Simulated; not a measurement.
# Se6Mo6Au, a composed functional: a self-consistent calculation at fixed positions

Program: an electronic-structure code (development build), plane waves with its own PAW datasets. The cell is a known structure type with other elements put in, at an estimated volume. It was generated, and needn't be a real material.

## Input

Lengths are in Å, energies in eV and positions fractional. Keys for the starting density, mixing and convergence are left out.

```yaml
crystal:
  lattice:
    - [0.0, 4.342933, 0.0]
    - [8.264359, -2.171466, 0.0]
    - [4.159128, 0.0, -7.581084]
  atoms:
    - { symbol: Se, position: [0.88622, 0.77244, 0.64195] }
    - { symbol: Se, position: [0.11378, 0.22756, 0.35805] }
    - { symbol: Mo, position: [0.71559, 0.43118, 0.6898] }
    - { symbol: Mo, position: [0.28441, 0.56882, 0.3102] }
    - { symbol: Au, position: [0.0, 0.0, 0.0] }
    - { symbol: Mo, position: [0.84841, 0.69682, 0.37681] }
    - { symbol: Mo, position: [0.15159, 0.30318, 0.62319] }
    - { symbol: Se, position: [0.81636, 0.63272, 0.09872] }
    - { symbol: Se, position: [0.18364, 0.36728, 0.90128] }
    - { symbol: Se, position: [0.53957, 0.07914, 0.74738] }
    - { symbol: Se, position: [0.46043, 0.92086, 0.25262] }
    - { symbol: Mo, position: [0.68426, 0.36852, 0.4315] }
    - { symbol: Mo, position: [0.31574, 0.63148, 0.5685] }
kpoints:
  mp_grid: { grid: [4, 3, 3], shift: [0.5, 0.5, 0.0] }
magnetization:
  spin_polarized: false
scf:
  occupations: { method: fermi_dirac }
  lower_state_search: "off"
hamiltonian:
  pseudopotentials: { kind: paw }
  xc: { exchange: r2scan, correlation: pbesol }
basis:
  ecutwfc: 500
```

## Result

- Free energy: -75935.2143 eV per cell, -5841.1703 eV per atom (its zero depends on the PAW datasets)
- Energy extrapolated to zero smearing: -75935.1614 eV per cell
- Valence electrons: 199
- k-points at the start of the run: 18
- Spin: not polarised

Electrons near each atom are the smooth valence density's integral over a sphere (radii in Å: Se 1.40, Mo 1.40, Au 1.40). The spheres may overlap, only waves up to 11 Å⁻¹ are summed, and the values aren't ionic charges.

| Atom | Electrons |
|---|---|
| Se 1 | 15.17 |
| Se 2 | 15.17 |
| Mo 3 | 13.13 |
| Mo 4 | 13.13 |
| Au 5 | 17.74 |
| Mo 6 | 13.18 |
| Mo 7 | 13.18 |
| Se 8 | 15.14 |
| Se 9 | 15.14 |
| Se 10 | 15.16 |
| Se 11 | 15.16 |
| Mo 12 | 13.15 |
| Mo 13 | 13.15 |

Long-wave Fourier components of the smooth valence density, as its integral over the cell times exp(-iG·r), in electrons:

| h k l | d, Å | Re | Im |
|---|---|---|---|
| 0 0 1 | 7.581 | -27.7 | 0.00 |
| 0 1 1 | 7.267 | 50.3 | 0.00 |
| 0 1 0 | 7.246 | -20.1 | 0.00 |
| 0 1 2 | 4.319 | 18.7 | 0.00 |
| 0 1 -1 | 4.305 | 3.82 | 0.00 |
| 1 0 0 | 4.160 | 18.8 | 0.00 |
| 1 -1 0 | 4.160 | 18.8 | 0.00 |
| 0 2 1 | 4.132 | 21.9 | 0.00 |
| 1 0 1 | 3.880 | 6.55 | 0.00 |
| 1 -1 -1 | 3.880 | 6.55 | 0.00 |
| 0 0 2 | 3.791 | -8.55 | 0.00 |
| 0 2 2 | 3.634 | -14.7 | 0.00 |
| 0 2 0 | 3.623 | -2.41 | 0.00 |
| 1 -1 1 | 3.452 | 15.1 | 0.00 |

This state isn't known to be the ground state.
